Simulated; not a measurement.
# BeNi, HSE06: a self-consistent calculation at fixed positions

Program: an electronic-structure code (development build), plane waves with its own PAW datasets. The cell is a known structure type with other elements put in, at an estimated volume. It was generated, and needn't be a real material.

## Input

Lengths are in Å, energies in eV and positions fractional. Keys for the starting density, mixing and convergence are left out.

```yaml
crystal:
  lattice:
    - [2.571958, 0.0, 0.0]
    - [0.0, 2.571958, 0.0]
    - [0.0, 0.0, 2.571958]
  atoms:
    - { symbol: Be, position: [0.0, 0.0, 0.0] }
    - { symbol: Ni, position: [0.5, 0.5, 0.5] }
kpoints:
  mp_grid: { grid: [5, 5, 5], shift: [0, 0, 0] }
magnetization:
  spin_polarized: false
scf:
  occupations: { method: fermi_dirac }
hamiltonian:
  pseudopotentials: { kind: paw }
  xc: hse06
basis:
  ecutwfc: 420
```

## Result

The hybrid ran on the mesh above. Its free energy and density were then corrected to a 7×7×7 mesh, by adding the change that a PBE run showed between the two meshes.

- Free energy: -5931.4980 eV per cell, -2965.7490 eV per atom (its zero depends on the PAW datasets)
- Valence electrons: 20
- k-points at the start of the run: 10
- Spin: not polarised

Electrons near each atom are the smooth valence density's integral over a sphere (radii in Å: Be 1.31, Ni 1.38). The spheres may overlap, only waves up to 11 Å⁻¹ are summed, and the values aren't ionic charges.

| Atom | Electrons |
|---|---|
| Be 1 | 2.61 |
| Ni 2 | 18.33 |

Long-wave Fourier components of the smooth valence density, as its integral over the cell times exp(-iG·r), in electrons:

| h k l | d, Å | Re | Im |
|---|---|---|---|
| 0 0 1 | 2.572 | -12.2 | 0.00 |
| 0 1 0 | 2.572 | -12.2 | 0.00 |
| 1 0 0 | 2.572 | -12.2 | 0.00 |
| 0 1 1 | 1.819 | 9.60 | 0.00 |
| 0 1 -1 | 1.819 | 9.60 | 0.00 |
| 1 0 1 | 1.819 | 9.60 | 0.00 |
| 1 0 -1 | 1.819 | 9.60 | 0.00 |
| 1 1 0 | 1.819 | 9.60 | 0.00 |
| 1 -1 0 | 1.819 | 9.60 | 0.00 |
| 1 1 1 | 1.485 | -7.80 | 0.00 |
| 1 1 -1 | 1.485 | -7.80 | 0.00 |
| 1 -1 1 | 1.485 | -7.80 | 0.00 |
| 1 -1 -1 | 1.485 | -7.80 | 0.00 |
| 0 0 2 | 1.286 | 6.26 | 0.00 |

This state isn't known to be the ground state.
